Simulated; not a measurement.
# P12Mo4, a composed functional: a self-consistent calculation at fixed positions

Program: an electronic-structure code (development build), plane waves with its own PAW datasets. The cell is a slab in vacuum. It was generated, and needn't be a real material.

## Input

Lengths are in Å, energies in eV and positions fractional. Keys for the starting density, mixing and convergence are left out.

```yaml
crystal:
  lattice:
    - [6.371135, 0.0, 0.0]
    - [-2.509682, 5.156451, 0.0]
    - [0.0, 0.0, 25.63748603]
  atoms:
    - { symbol: P, position: [0.588587, 0.902232, 0.44187357] }
    - { symbol: P, position: [0.309919, 0.206597, 0.62530285] }
    - { symbol: P, position: [0.73831, 0.907184, 0.33154577] }
    - { symbol: P, position: [0.472418, 0.241085, 0.50982247] }
    - { symbol: P, position: [0.661711, 0.333182, 0.38266235] }
    - { symbol: P, position: [0.413457, 0.694445, 0.55876528] }
    - { symbol: P, position: [0.211954, 0.442138, 0.35180868] }
    - { symbol: P, position: [0.929493, 0.788731, 0.52878178] }
    - { symbol: P, position: [0.049097, 0.399932, 0.47103783] }
    - { symbol: P, position: [0.732392, 0.70396, 0.65257728] }
    - { symbol: P, position: [0.109367, 0.97979, 0.41608563] }
    - { symbol: P, position: [0.810283, 0.267188, 0.60948268] }
    - { symbol: Mo, position: [0.891064, 0.170356, 0.39634967] }
    - { symbol: Mo, position: [0.618879, 0.474383, 0.57200999] }
    - { symbol: Mo, position: [0.235594, 0.78897, 0.49434052] }
    - { symbol: Mo, position: [0.973465, 0.145276, 0.66845423] }
kpoints:
  mp_grid: { grid: [3, 4, 1], shift: [0.5, 0.5, 0.0] }
magnetization:
  spin_polarized: false
scf:
  occupations: { method: gaussian, width: 0.1554 }
  lower_state_search: "off"
hamiltonian:
  pseudopotentials: { kind: paw }
  xc: { exchange: r2scan, correlation: pbesol }
efield:
  axis: 3
  dipole_correction: true
basis:
  ecutwfc: 500
```

## Result

- Free energy: -29020.1122 eV per cell, -1813.7570 eV per atom (its zero depends on the PAW datasets)
- Energy extrapolated to zero smearing: -29020.0531 eV per cell
- Valence electrons: 116
- k-points at the start of the run: 6
- Spin: not polarised

Electrons near each atom are the smooth valence density's integral over a sphere (radii in Å: P 1.39, Mo 1.40). The spheres may overlap, only waves up to 11 Å⁻¹ are summed, and the values aren't ionic charges.

| Atom | Electrons |
|---|---|
| P 1 | 4.56 |
| P 2 | 4.53 |
| P 3 | 4.33 |
| P 4 | 4.99 |
| P 5 | 4.57 |
| P 6 | 4.81 |
| P 7 | 4.20 |
| P 8 | 4.81 |
| P 9 | 4.87 |
| P 10 | 4.46 |
| P 11 | 4.51 |
| P 12 | 4.90 |
| Mo 13 | 13.98 |
| Mo 14 | 13.75 |
| Mo 15 | 13.55 |
| Mo 16 | 12.88 |

Long-wave Fourier components of the smooth valence density, as its integral over the cell times exp(-iG·r), in electrons:

| h k l | d, Å | Re | Im |
|---|---|---|---|
| 0 0 1 | 25.637 | -91.4 | 6.17 |
| 0 0 2 | 12.819 | 37.2 | -5.31 |
| 0 0 3 | 8.546 | 7.03 | -1.30 |
| 0 0 4 | 6.409 | -18.2 | 5.41 |
| 1 0 0 | 5.729 | 10.9 | 10.1 |
| 1 0 1 | 5.591 | -6.38 | -5.21 |
| 1 0 -1 | 5.591 | -3.02 | -3.74 |
| 1 0 2 | 5.230 | -5.19 | -0.35 |
| 1 0 -2 | 5.230 | -10.0 | -15.5 |
| 0 1 0 | 5.157 | 4.50 | -11.6 |
| 0 0 5 | 5.128 | 5.21 | -1.08 |
| 1 -1 0 | 5.100 | 3.82 | 10.5 |
| 0 1 1 | 5.055 | 1.13 | 0.98 |
| 0 1 -1 | 5.055 | -3.25 | 8.67 |

This state isn't known to be the ground state.
